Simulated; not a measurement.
# HfC, PBE: a self-consistent calculation at fixed positions

Program: an electronic-structure code (development build), plane waves with its own PAW datasets. The cell is a known structure type with other elements put in, at an estimated volume. It was generated, and needn't be a real material.

## Input

Lengths are in Å, energies in eV and positions fractional. Keys for the starting density, mixing and convergence are left out.

```yaml
crystal:
  lattice:
    - [0.0, 2.337939, 2.337939]
    - [2.337939, 0.0, 2.337939]
    - [2.337939, 2.337939, 0.0]
  atoms:
    - { symbol: Hf, position: [0.0, 0.0, 0.0] }
    - { symbol: C, position: [0.5, 0.5, 0.5] }
kpoints:
  mp_grid: { grid: [7, 7, 7], shift: [0.0, 0.0, 0.0] }
magnetization:
  spin_polarized: false
scf:
  occupations: { method: fermi_dirac }
  lower_state_search: "off"
hamiltonian:
  pseudopotentials: { kind: paw }
  xc: pbe
basis:
  ecutwfc: 420
```

## Result

- Free energy: -15974.1365 eV per cell, -7987.0682 eV per atom (its zero depends on the PAW datasets)
- Energy extrapolated to zero smearing: -15974.1309 eV per cell
- Valence electrons: 30
- k-points at the start of the run: 20
- Spin: not polarised

Electrons near each atom are the smooth valence density's integral over a sphere (radii in Å: Hf 1.40, C 1.06). The spheres may overlap, only waves up to 11 Å⁻¹ are summed, and the values aren't ionic charges.

| Atom | Electrons |
|---|---|
| Hf 1 | 24.22 |
| C 2 | 3.88 |

Long-wave Fourier components of the smooth valence density, as its integral over the cell times exp(-iG·r), in electrons:

| h k l | d, Å | Re | Im |
|---|---|---|---|
| 0 0 1 | 2.700 | 14.0 | 0.00 |
| 0 1 0 | 2.700 | 14.0 | 0.00 |
| 1 0 0 | 2.700 | 14.0 | 0.00 |
| 1 1 1 | 2.700 | 14.0 | 0.00 |
| 0 1 1 | 2.338 | 16.0 | 0.00 |
| 1 0 1 | 2.338 | 16.0 | 0.00 |
| 1 1 0 | 2.338 | 16.0 | 0.00 |
| 0 1 -1 | 1.653 | 9.95 | 0.00 |
| 1 0 -1 | 1.653 | 9.95 | 0.00 |
| 1 1 2 | 1.653 | 9.95 | 0.00 |
| 1 2 1 | 1.653 | 9.95 | 0.00 |
| 1 -1 0 | 1.653 | 9.95 | 0.00 |
| 2 1 1 | 1.653 | 9.95 | 0.00 |
| 0 1 2 | 1.410 | 6.60 | 0.00 |

This state isn't known to be the ground state.
